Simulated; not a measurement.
# Ho2O2Br2, PBE +U: a self-consistent calculation at fixed positions

Program: an electronic-structure code (development build), plane waves with its own PAW datasets. The cell is a known structure type with other elements put in, at an estimated volume. It was generated, and needn't be a real material.

## Input

Lengths are in Å, energies in eV and positions fractional. Keys for the starting density, mixing and convergence are left out.

```yaml
crystal:
  lattice:
    - [3.7515697, 0.0, 0.0]
    - [0.0, 3.7515697, 0.0]
    - [0.0, 0.0, 8.84580596]
  atoms:
    - { symbol: Ho, position: [0.0, 0.5, 0.125], spin: 4.0 }
    - { symbol: Ho, position: [0.5, 0.0, 0.875], spin: -4.0 }
    - { symbol: O, position: [0.0, 0.0, 0.0], spin: 0.0 }
    - { symbol: O, position: [0.5, 0.5, 0.0], spin: 0.0 }
    - { symbol: Br, position: [0.0, 0.5, 0.68], spin: 0.0 }
    - { symbol: Br, position: [0.5, 0.0, 0.32], spin: 0.0 }
kpoints:
  mp_grid: { grid: [5, 5, 2], shift: [0.5, 0.5, 0.0] }
magnetization:
  spin_polarized: true
scf:
  occupations: { method: gaussian, width: 0.0134 }
hamiltonian:
  pseudopotentials: { kind: paw }
  xc: pbe
  hubbard:
    projectors: all-electron-ortho-atomic
    sites: [{ species: Ho, l: f, u_eff: 7.32 }]
basis:
  ecutwfc: 420
```

## Result

- Free energy: -29350.4881 eV per cell, -4891.7480 eV per atom (its zero depends on the PAW datasets)
- Energy extrapolated to zero smearing: -29350.4881 eV per cell
- Valence electrons: 68
- k-points at the start of the run: 26 (the crystal's symmetry wasn't imposed)
- Spin: collinear
- Total spin moment of the cell: about 0.0 μB

Electrons near each atom are the smooth valence density's integral over a sphere (radii in Å: Ho 1.40, O 0.95, Br 1.40). The spheres may overlap, only waves up to 11 Å⁻¹ are summed, and the values aren't ionic charges. The spin moments are the program's own, from other spheres that don't overlap.

| Atom | Electrons | Spin moment, μB |
|---|---|---|
| Ho 1 | 19.02 | 3.93 |
| Ho 2 | 19.02 | -3.93 |
| O 3 | 5.84 | 0.00 |
| O 4 | 5.84 | 0.00 |
| Br 5 | 6.11 | 0.01 |
| Br 6 | 6.11 | -0.01 |

Long-wave Fourier components of the smooth valence density, as its integral over the cell times exp(-iG·r), in electrons:

| h k l | d, Å | Re | Im |
|---|---|---|---|
| 0 0 1 | 8.846 | 34.0 | 0.00 |
| 0 0 2 | 4.423 | 4.87 | 0.00 |
| 0 1 1 | 3.454 | 0.00 | 14.0 |
| 0 1 -1 | 3.454 | 0.00 | -14.0 |
| 1 0 1 | 3.454 | 0.00 | -14.0 |
| 1 0 -1 | 3.454 | 0.00 | 14.0 |
| 0 0 3 | 2.949 | -4.47 | 0.00 |
| 0 1 2 | 2.861 | 0.00 | 30.0 |
| 0 1 -2 | 2.861 | 0.00 | -30.0 |
| 1 0 2 | 2.861 | 0.00 | -30.0 |
| 1 0 -2 | 2.861 | 0.00 | 30.0 |
| 1 1 0 | 2.653 | -20.4 | 0.00 |
| 1 -1 0 | 2.653 | -20.4 | 0.00 |
| 1 1 1 | 2.541 | -7.02 | 0.00 |

This state isn't known to be the ground state. An open f shell has many self-consistent states, and a run often ends in a higher one.
